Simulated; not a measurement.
# Au4I2Bi2Ba2, r2SCAN: a self-consistent calculation at fixed positions

Program: an electronic-structure code (development build), plane waves with its own PAW datasets. The cell is a known structure type with other elements put in, at an estimated volume. It was generated, and needn't be a real material.

## Input

Lengths are in Å, energies in eV and positions fractional. Keys for the starting density, mixing and convergence are left out.

```yaml
crystal:
  lattice:
    - [6.426538, 0.0, 0.0]
    - [3.213269, -7.448545, 0.0]
    - [0.0, 0.0, -6.184315]
  atoms:
    - { symbol: Au, position: [0.251, 0.0, 0.0] }
    - { symbol: Au, position: [0.749, 0.0, 0.5] }
    - { symbol: Au, position: [0.749, 0.0, 0.0] }
    - { symbol: Au, position: [0.251, 0.0, 0.5] }
    - { symbol: I, position: [0.748, 0.504, 0.75] }
    - { symbol: I, position: [0.252, 0.496, 0.25] }
    - { symbol: Bi, position: [0.0689, 0.8622, 0.75] }
    - { symbol: Bi, position: [0.9311, 0.1378, 0.25] }
    - { symbol: Ba, position: [0.3971, 0.2058, 0.75] }
    - { symbol: Ba, position: [0.6029, 0.7942, 0.25] }
kpoints:
  mp_grid: { grid: [3, 3, 3], shift: [0.0, 0.5, 0.5] }
magnetization:
  spin_polarized: false
scf:
  occupations: { method: fermi_dirac }
  lower_state_search: "off"
hamiltonian:
  pseudopotentials: { kind: paw }
  xc: r2scan
basis:
  ecutwfc: 500
```

## Result

- Free energy: -104456.6667 eV per cell, -10445.6667 eV per atom (its zero depends on the PAW datasets)
- Energy extrapolated to zero smearing: -104456.6041 eV per cell
- Valence electrons: 160
- k-points at the start of the run: 8
- Spin: not polarised

Electrons near each atom are the smooth valence density's integral over a sphere (radii in Å: Au 1.40, I 1.40, Bi 1.40, Ba 1.40). The spheres may overlap, only waves up to 11 Å⁻¹ are summed, and the values aren't ionic charges.

| Atom | Electrons |
|---|---|
| Au 1 | 18.36 |
| Au 2 | 18.36 |
| Au 3 | 18.36 |
| Au 4 | 18.36 |
| I 5 | 15.11 |
| I 6 | 15.11 |
| Bi 7 | 13.37 |
| Bi 8 | 13.37 |
| Ba 9 | 7.67 |
| Ba 10 | 7.67 |

Long-wave Fourier components of the smooth valence density, as its integral over the cell times exp(-iG·r), in electrons:

| h k l | d, Å | Re | Im |
|---|---|---|---|
| 0 1 0 | 7.449 | 60.3 | 0.00 |
| 1 0 0 | 5.901 | 10.0 | 0.00 |
| 1 1 0 | 5.901 | 10.0 | 0.00 |
| 0 1 1 | 4.758 | -5.99 | 0.00 |
| 0 1 -1 | 4.758 | 5.99 | 0.00 |
| 1 0 1 | 4.269 | -10.3 | 0.00 |
| 1 0 -1 | 4.269 | 10.3 | 0.00 |
| 1 1 1 | 4.269 | 10.3 | 0.00 |
| 1 1 -1 | 4.269 | -10.3 | 0.00 |
| 1 2 0 | 3.929 | 9.43 | 0.00 |
| 1 -1 0 | 3.929 | 9.43 | 0.00 |
| 0 2 0 | 3.724 | 67.9 | 0.00 |
| 1 2 1 | 3.317 | -46.3 | 0.00 |
| 1 2 -1 | 3.317 | 46.3 | 0.00 |

This state isn't known to be the ground state.
